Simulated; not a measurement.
# O4Nd4F4, r2SCAN: a self-consistent calculation at fixed positions

Program: an electronic-structure code (development build), plane waves with its own PAW datasets. The cell is disordered. It was generated, and needn't be a real material.

## Input

Lengths are in Å, energies in eV and positions fractional. Keys for the starting density, mixing and convergence are left out.

```yaml
crystal:
  lattice:
    - [6.520641, 0.610583, -0.521275]
    - [-0.761182, 5.402264, -0.707458]
    - [-0.586174, 0.169924, 5.517202]
  atoms:
    - { symbol: O, position: [0.358315, 0.953529, 0.719977] }
    - { symbol: O, position: [0.214901, 0.0424, 0.412173] }
    - { symbol: O, position: [0.204914, 0.20064, 0.772301] }
    - { symbol: O, position: [0.703231, 0.349058, 0.131595] }
    - { symbol: Nd, position: [0.296082, 0.434656, 0.209289] }
    - { symbol: Nd, position: [0.599457, 0.959036, 0.395771] }
    - { symbol: Nd, position: [0.914212, 0.992863, 0.967364] }
    - { symbol: Nd, position: [0.918771, 0.475818, 0.57085] }
    - { symbol: F, position: [0.547977, 0.57751, 0.615664] }
    - { symbol: F, position: [0.278347, 0.820976, 0.983064] }
    - { symbol: F, position: [0.10073, 0.895887, 0.610671] }
    - { symbol: F, position: [0.506637, 0.759686, 0.915868] }
kpoints:
  mp_grid: { grid: [3, 4, 4], shift: [0.0, 0.5, 0.5] }
magnetization:
  spin_polarized: false
scf:
  occupations: { method: fermi_dirac }
  lower_state_search: standard
hamiltonian:
  pseudopotentials: { kind: paw }
  xc: r2scan
basis:
  ecutwfc: 500
```

## Result

- Free energy: -34872.4875 eV per cell, -2906.0406 eV per atom (its zero depends on the PAW datasets)
- Energy extrapolated to zero smearing: -34871.8408 eV per cell
- Valence electrons: 108
- k-points at the start of the run: 24
- Spin: not polarised

Electrons near each atom are the smooth valence density's integral over a sphere (radii in Å: O 0.95, Nd 1.40, F 0.96). The spheres may overlap, only waves up to 11 Å⁻¹ are summed, and the values aren't ionic charges.

| Atom | Electrons |
|---|---|
| O 1 | 5.42 |
| O 2 | 5.53 |
| O 3 | 5.53 |
| O 4 | 5.49 |
| Nd 5 | 11.44 |
| Nd 6 | 11.52 |
| Nd 7 | 11.49 |
| Nd 8 | 11.51 |
| F 9 | 6.70 |
| F 10 | 6.78 |
| F 11 | 6.79 |
| F 12 | 6.74 |

Long-wave Fourier components of the smooth valence density, as its integral over the cell times exp(-iG·r), in electrons:

| h k l | d, Å | Re | Im |
|---|---|---|---|
| 1 0 0 | 6.453 | -4.05 | -11.0 |
| 0 1 0 | 5.475 | 12.3 | 6.90 |
| 0 0 1 | 5.437 | -3.74 | 6.41 |
| 1 0 -1 | 4.597 | -4.45 | -10.2 |
| 1 -1 0 | 4.286 | 1.63 | 3.15 |
| 1 1 0 | 4.072 | 4.56 | -16.9 |
| 0 1 -1 | 4.047 | 13.9 | -4.43 |
| 1 0 1 | 3.824 | 1.98 | 3.74 |
| 0 1 1 | 3.693 | -5.96 | 8.13 |
| 1 1 -1 | 3.592 | -1.95 | 4.75 |
| 1 -1 -1 | 3.453 | -2.72 | 8.34 |
| 1 -1 1 | 3.285 | 10.6 | 13.7 |
| 2 0 0 | 3.226 | -2.87 | -0.37 |
| 2 0 -1 | 3.031 | -4.68 | -0.32 |

This state isn't known to be the ground state.
